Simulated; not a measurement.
# IGdBi2O4, PBE: a self-consistent calculation at fixed positions

Program: an electronic-structure code (development build), plane waves with its own PAW datasets. The cell is a known structure type with other elements put in, then strained and with its atoms displaced. It was generated, and needn't be a real material.

## Input

Lengths are in Å, energies in eV and positions fractional. Keys for the starting density, mixing and convergence are left out.

```yaml
crystal:
  lattice:
    - [4.068124, 0.002568, 0.000984]
    - [0.002568, 4.049019, 0.000382]
    - [0.002316, 0.0009, 9.568223]
  atoms:
    - { symbol: I, position: [0.996141, 0.99685, 0.496873] }
    - { symbol: Gd, position: [0.004217, 0.007246, 0.992952] }
    - { symbol: Bi, position: [0.510226, 0.483446, 0.723166] }
    - { symbol: Bi, position: [0.49821, 0.49258, 0.277239] }
    - { symbol: O, position: [0.494034, 0.988657, 0.84605] }
    - { symbol: O, position: [0.003785, 0.497784, 0.841228] }
    - { symbol: O, position: [0.507686, 0.977138, 0.161226] }
    - { symbol: O, position: [0.002644, 0.509281, 0.16657] }
kpoints:
  mp_grid: { grid: [5, 5, 2], shift: [0.5, 0.5, 0.5] }
magnetization:
  spin_polarized: false
scf:
  occupations: { method: fermi_dirac }
  lower_state_search: "off"
hamiltonian:
  pseudopotentials: { kind: paw }
  xc: pbe
basis:
  ecutwfc: 420
```

## Result

- Free energy: -43904.8503 eV per cell, -5488.1063 eV per atom (its zero depends on the PAW datasets)
- Energy extrapolated to zero smearing: -43904.4744 eV per cell
- Valence electrons: 89
- k-points at the start of the run: 25
- Spin: not polarised

Electrons near each atom are the smooth valence density's integral over a sphere (radii in Å: I 1.40, Gd 1.40, Bi 1.40, O 0.95). The spheres may overlap, only waves up to 11 Å⁻¹ are summed, and the values aren't ionic charges.

| Atom | Electrons |
|---|---|
| I 1 | 15.12 |
| Gd 2 | 15.66 |
| Bi 3 | 12.59 |
| Bi 4 | 12.64 |
| O 5 | 5.60 |
| O 6 | 5.60 |
| O 7 | 5.58 |
| O 8 | 5.59 |

Long-wave Fourier components of the smooth valence density, as its integral over the cell times exp(-iG·r), in electrons:

| h k l | d, Å | Re | Im |
|---|---|---|---|
| 0 0 1 | 9.568 | 8.64 | 0.10 |
| 0 0 2 | 4.784 | -2.81 | 2.25 |
| 1 0 0 | 4.068 | 5.44 | 0.34 |
| 0 1 0 | 4.049 | 5.40 | -0.50 |
| 1 0 1 | 3.744 | 3.13 | -0.46 |
| 1 0 -1 | 3.743 | 3.70 | -1.12 |
| 0 1 1 | 3.729 | 5.09 | 0.55 |
| 0 1 -1 | 3.729 | 2.72 | -0.22 |
| 0 0 3 | 3.189 | -10.1 | 2.14 |
| 1 0 2 | 3.100 | 36.4 | 0.94 |
| 1 0 -2 | 3.098 | 35.2 | -1.71 |
| 0 1 2 | 3.091 | 37.2 | 1.63 |
| 0 1 -2 | 3.090 | 36.3 | -0.92 |
| 1 1 0 | 2.872 | 17.2 | -0.09 |

This state isn't known to be the ground state.
